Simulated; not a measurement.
# N8, Hartree-Fock: a self-consistent calculation at fixed positions

Program: an electronic-structure code (development build), plane waves with its own PAW datasets. The cell is strained, with displaced atoms. It was generated, and needn't be a real material.

## Input

Lengths are in Å, energies in eV and positions fractional. Keys for the starting density, mixing and convergence are left out.

```yaml
crystal:
  lattice:
    - [5.55263709, -0.10004173, -0.11819613]
    - [-0.10004173, 5.53006086, 0.02842316]
    - [-0.11819613, 0.02842316, 5.68937598]
  atoms:
    - { symbol: "N", position: [0.03890264, 0.05819599, 0.04709037] }
    - { symbol: "N", position: [0.44734305, 0.93871233, 0.56581026] }
    - { symbol: "N", position: [0.56516881, 0.44059984, 0.94685677] }
    - { symbol: "N", position: [0.94468925, 0.54425249, 0.43560679] }
    - { symbol: "N", position: [0.94587228, 0.94479592, 0.94308932] }
    - { symbol: "N", position: [0.56838592, 0.0293559, 0.44838502] }
    - { symbol: "N", position: [0.44225406, 0.5431609, 0.05107197] }
    - { symbol: "N", position: [0.06487299, 0.45675585, 0.55346562] }
kpoints:
  mp_grid: { grid: [2, 2, 2], shift: [0, 0, 0] }
magnetization:
  spin_polarized: false
scf:
  occupations: { method: fermi_dirac }
hamiltonian:
  pseudopotentials: { kind: paw }
  xc: hf
basis:
  ecutwfc: 420
```

## Result

The hybrid ran on the mesh above. Its free energy and density were then corrected to a 3×3×3 mesh, by adding the change that a PBE run showed between the two meshes.

- Free energy: -3020.1859 eV per cell, -377.5232 eV per atom (its zero depends on the PAW datasets)
- Valence electrons: 40
- k-points at the start of the run: 8
- Spin: not polarised

Electrons near each atom are the smooth valence density's integral over a sphere (radii in Å: N 1.02). The spheres may overlap, only waves up to 11 Å⁻¹ are summed, and the values aren't ionic charges.

| Atom | Electrons |
|---|---|
| N 1 | 6.01 |
| N 2 | 5.63 |
| N 3 | 5.53 |
| N 4 | 5.72 |
| N 5 | 6.01 |
| N 6 | 5.63 |
| N 7 | 5.53 |
| N 8 | 5.72 |

Long-wave Fourier components of the smooth valence density, as its integral over the cell times exp(-iG·r), in electrons:

| h k l | d, Å | Re | Im |
|---|---|---|---|
| 0 0 1 | 5.685 | 0.29 | 0.39 |
| 1 0 0 | 5.546 | 0.34 | 0.74 |
| 0 1 0 | 5.527 | -0.15 | 0.37 |
| 1 0 -1 | 4.056 | -0.14 | 0.79 |
| 1 -1 0 | 3.987 | -0.15 | 1.33 |
| 0 1 1 | 3.981 | -0.14 | -0.41 |
| 0 1 -1 | 3.945 | 0.18 | -1.75 |
| 1 0 1 | 3.890 | 0.65 | -0.13 |
| 1 1 0 | 3.847 | 0.09 | 0.39 |
| 1 -1 -1 | 3.322 | 22.8 | -1.17 |
| 1 1 -1 | 3.220 | 22.8 | 0.05 |
| 1 -1 1 | 3.210 | 22.8 | -1.09 |
| 1 1 1 | 3.153 | 22.5 | 0.52 |
| 0 0 2 | 2.843 | 18.6 | 0.27 |

This state isn't known to be the ground state.
